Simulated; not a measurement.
# CrS2Li, r2SCAN: a self-consistent calculation at fixed positions

Program: an electronic-structure code (development build), plane waves with its own PAW datasets. The cell matches entry 4344371 of the Crystallography Open Database, at 1.014 times its volume per atom.

## Input

Lengths are in Å, energies in eV and positions fractional. Keys for the starting density, mixing and convergence are left out.

```yaml
crystal:
  lattice:
    - [1.736103, 3.007015, 0.0]
    - [-1.736103, 3.007015, 0.0]
    - [0.0, 0.0, 6.04823]
  atoms:
    - { symbol: Cr, position: [0.0, 0.0, 0.0] }
    - { symbol: S, position: [0.3333, 0.3334, 0.2247] }
    - { symbol: S, position: [0.6667, 0.6666, 0.7753] }
    - { symbol: Li, position: [0.0, 0.0, 0.5] }
kpoints:
  mp_grid: { grid: [6, 6, 3], shift: [0.0, 0.0, 0.5] }
magnetization:
  spin_polarized: false
scf:
  occupations: { method: fermi_dirac }
  lower_state_search: "off"
hamiltonian:
  pseudopotentials: { kind: paw }
  xc: r2scan
basis:
  ecutwfc: 500
```

## Result

- Free energy: -5402.6679 eV per cell, -1350.6670 eV per atom (its zero depends on the PAW datasets)
- Energy extrapolated to zero smearing: -5402.5749 eV per cell
- Valence electrons: 29
- k-points at the start of the run: 34
- Spin: not polarised

Electrons near each atom are the smooth valence density's integral over a sphere (radii in Å: Cr 1.40, S 1.32, Li 1.40). The spheres may overlap, only waves up to 11 Å⁻¹ are summed, and the values aren't ionic charges.

| Atom | Electrons |
|---|---|
| Cr 1 | 13.39 |
| S 2 | 5.44 |
| S 3 | 5.44 |
| Li 4 | 2.72 |

Long-wave Fourier components of the smooth valence density, as its integral over the cell times exp(-iG·r), in electrons:

| h k l | d, Å | Re | Im |
|---|---|---|---|
| 0 0 1 | 6.048 | 11.5 | 0.00 |
| 0 0 2 | 3.024 | 6.06 | 0.00 |
| 0 1 0 | 3.007 | 8.54 | 0.00 |
| 1 0 0 | 3.007 | 8.54 | 0.00 |
| 1 1 0 | 3.007 | 8.54 | 0.00 |
| 0 1 1 | 2.693 | 2.92 | 0.00 |
| 0 1 -1 | 2.693 | 10.2 | 0.00 |
| 1 0 1 | 2.693 | 2.92 | 0.00 |
| 1 0 -1 | 2.693 | 10.2 | 0.00 |
| 1 1 1 | 2.693 | 10.2 | 0.00 |
| 1 1 -1 | 2.693 | 2.92 | 0.00 |
| 0 1 2 | 2.132 | 8.97 | 0.00 |
| 0 1 -2 | 2.132 | 10.1 | 0.00 |
| 1 0 2 | 2.132 | 8.96 | 0.00 |

This state isn't known to be the ground state.
